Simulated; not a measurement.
# P9La2, a composed functional: a self-consistent calculation at fixed positions

Program: an electronic-structure code (development build), plane waves with its own PAW datasets. The cell is a crystal's, with a point defect. It was generated, and needn't be a real material.

## Input

Lengths are in Å, energies in eV and positions fractional. Keys for the starting density, mixing and convergence are left out.

```yaml
crystal:
  lattice:
    - [4.809506, -0.001171, 0.047117]
    - [-0.002319, 9.626902, -0.041641]
    - [-1.398849, -0.022802, 5.185739]
  atoms:
    - { symbol: P, position: [0.198618, 0.239428, 0.569826] }
    - { symbol: P, position: [0.718007, 0.748619, 0.425308] }
    - { symbol: La, position: [0.459366, 0.264433, 0.127015] }
    - { symbol: La, position: [0.527965, 0.777565, 0.874592] }
    - { symbol: P, position: [0.789392, 0.04382, 0.851394] }
    - { symbol: P, position: [0.222776, 0.528031, 0.123924] }
    - { symbol: P, position: [0.213085, 0.94495, 0.0792] }
    - { symbol: P, position: [0.751523, 0.465729, 0.885716] }
    - { symbol: P, position: [0.889424, 0.071254, 0.552825] }
    - { symbol: P, position: [0.06262, 0.611255, 0.478688] }
    - { symbol: P, position: [0.126616, 0.916666, 0.502661] }
kpoints:
  mp_grid: { grid: [4, 2, 4], shift: [0.5, 0.0, 0.0] }
magnetization:
  spin_polarized: false
scf:
  occupations: { method: fermi_dirac }
  lower_state_search: "off"
hamiltonian:
  pseudopotentials: { kind: paw }
  xc: { exchange: r2scan, correlation: pbesol }
basis:
  ecutwfc: 500
```

## Result

- Free energy: -19405.8708 eV per cell, -1764.1701 eV per atom (its zero depends on the PAW datasets)
- Energy extrapolated to zero smearing: -19405.7970 eV per cell
- Valence electrons: 67
- k-points at the start of the run: 16
- Spin: not polarised

Electrons near each atom are the smooth valence density's integral over a sphere (radii in Å: P 1.39, La 1.40). The spheres may overlap, only waves up to 11 Å⁻¹ are summed, and the values aren't ionic charges.

| Atom | Electrons |
|---|---|
| P 1 | 4.53 |
| P 2 | 4.77 |
| La 3 | 8.18 |
| La 4 | 8.37 |
| P 5 | 5.22 |
| P 6 | 4.45 |
| P 7 | 4.60 |
| P 8 | 4.26 |
| P 9 | 5.77 |
| P 10 | 4.54 |
| P 11 | 4.95 |

Long-wave Fourier components of the smooth valence density, as its integral over the cell times exp(-iG·r), in electrons:

| h k l | d, Å | Re | Im |
|---|---|---|---|
| 0 1 0 | 9.627 | 5.30 | 3.23 |
| 0 0 1 | 5.199 | 4.19 | 1.80 |
| 0 2 0 | 4.813 | -4.33 | 0.81 |
| 1 0 0 | 4.656 | -3.23 | -1.90 |
| 0 1 -1 | 4.591 | 1.00 | -5.76 |
| 0 1 1 | 4.558 | -6.81 | 1.99 |
| 1 -1 0 | 4.196 | 4.92 | 0.74 |
| 1 1 0 | 4.187 | -0.88 | 1.11 |
| 1 0 -1 | 4.003 | -6.19 | -0.47 |
| 1 1 -1 | 3.702 | -6.96 | -2.52 |
| 1 -1 -1 | 3.691 | 4.37 | -0.25 |
| 0 2 -1 | 3.548 | 0.17 | 3.74 |
| 0 2 1 | 3.517 | 0.78 | 6.29 |
| 1 -2 0 | 3.351 | 9.78 | 5.06 |

This state isn't known to be the ground state.
